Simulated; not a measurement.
# TeK2Br6, a composed functional: a self-consistent calculation at fixed positions

Program: an electronic-structure code (development build), plane waves with its own PAW datasets. The cell is a known structure type with other elements put in, at an estimated volume. It was generated, and needn't be a real material.

## Input

Lengths are in Å, energies in eV and positions fractional. Keys for the starting density, mixing and convergence are left out.

```yaml
crystal:
  lattice:
    - [0.0, 7.397573, 0.0]
    - [7.397573, 0.0, 0.0]
    - [3.698787, 3.698787, -5.23092]
  atoms:
    - { symbol: Te, position: [0.0, 0.0, 0.0] }
    - { symbol: K, position: [0.25, 0.75, 0.5] }
    - { symbol: K, position: [0.75, 0.25, 0.5] }
    - { symbol: Br, position: [0.25, 0.25, 0.5] }
    - { symbol: Br, position: [0.75, 0.75, 0.5] }
    - { symbol: Br, position: [0.251, 0.251, 0.0] }
    - { symbol: Br, position: [0.251, 0.749, 0.0] }
    - { symbol: Br, position: [0.749, 0.749, 0.0] }
    - { symbol: Br, position: [0.749, 0.251, 0.0] }
kpoints:
  mp_grid: { grid: [2, 2, 2], shift: [0, 0, 0] }
magnetization:
  spin_polarized: false
scf:
  occupations: { method: methfessel_paxton, width: 0.074 }
hamiltonian:
  pseudopotentials: { kind: paw }
  xc:
    exchange: pbe
    correlation: pbe
    exx: { coeff: 0.429, omega: 0.266 }
basis:
  ecutwfc: 420
```

## Result

The hybrid ran on the mesh above. Its free energy and density were then corrected to a 3×3×4 mesh, by adding the change that a PBE run showed between the two meshes.

- Free energy: -26793.3168 eV per cell, -2977.0352 eV per atom (its zero depends on the PAW datasets)
- Valence electrons: 76
- k-points at the start of the run: 4
- Spin: not polarised

Electrons near each atom are the smooth valence density's integral over a sphere (radii in Å: Te 1.40, K 1.40, Br 1.40). The spheres may overlap, only waves up to 11 Å⁻¹ are summed, and the values aren't ionic charges.

| Atom | Electrons |
|---|---|
| Te 1 | 13.90 |
| K 2 | 7.78 |
| K 3 | 7.78 |
| Br 4 | 6.13 |
| Br 5 | 6.13 |
| Br 6 | 6.12 |
| Br 7 | 6.12 |
| Br 8 | 6.12 |
| Br 9 | 6.12 |

Long-wave Fourier components of the smooth valence density, as its integral over the cell times exp(-iG·r), in electrons:

| h k l | d, Å | Re | Im |
|---|---|---|---|
| 0 1 0 | 6.040 | 13.3 | 0.00 |
| 0 1 1 | 6.040 | 13.3 | 0.00 |
| 1 0 0 | 6.040 | 13.3 | 0.00 |
| 1 0 1 | 6.040 | 13.3 | 0.00 |
| 0 0 1 | 5.231 | 9.24 | 0.00 |
| 1 1 1 | 5.231 | 9.24 | 0.00 |
| 1 -1 0 | 5.231 | 9.24 | 0.00 |
| 1 1 0 | 3.699 | 14.5 | 0.00 |
| 1 1 2 | 3.699 | 14.5 | 0.00 |
| 1 -1 1 | 3.699 | 14.5 | 0.00 |
| 1 -1 -1 | 3.699 | 14.5 | 0.00 |
| 0 2 1 | 3.699 | 14.5 | 0.00 |
| 2 0 1 | 3.699 | 14.5 | 0.00 |
| 0 1 2 | 3.154 | 9.50 | 0.00 |

This state isn't known to be the ground state.
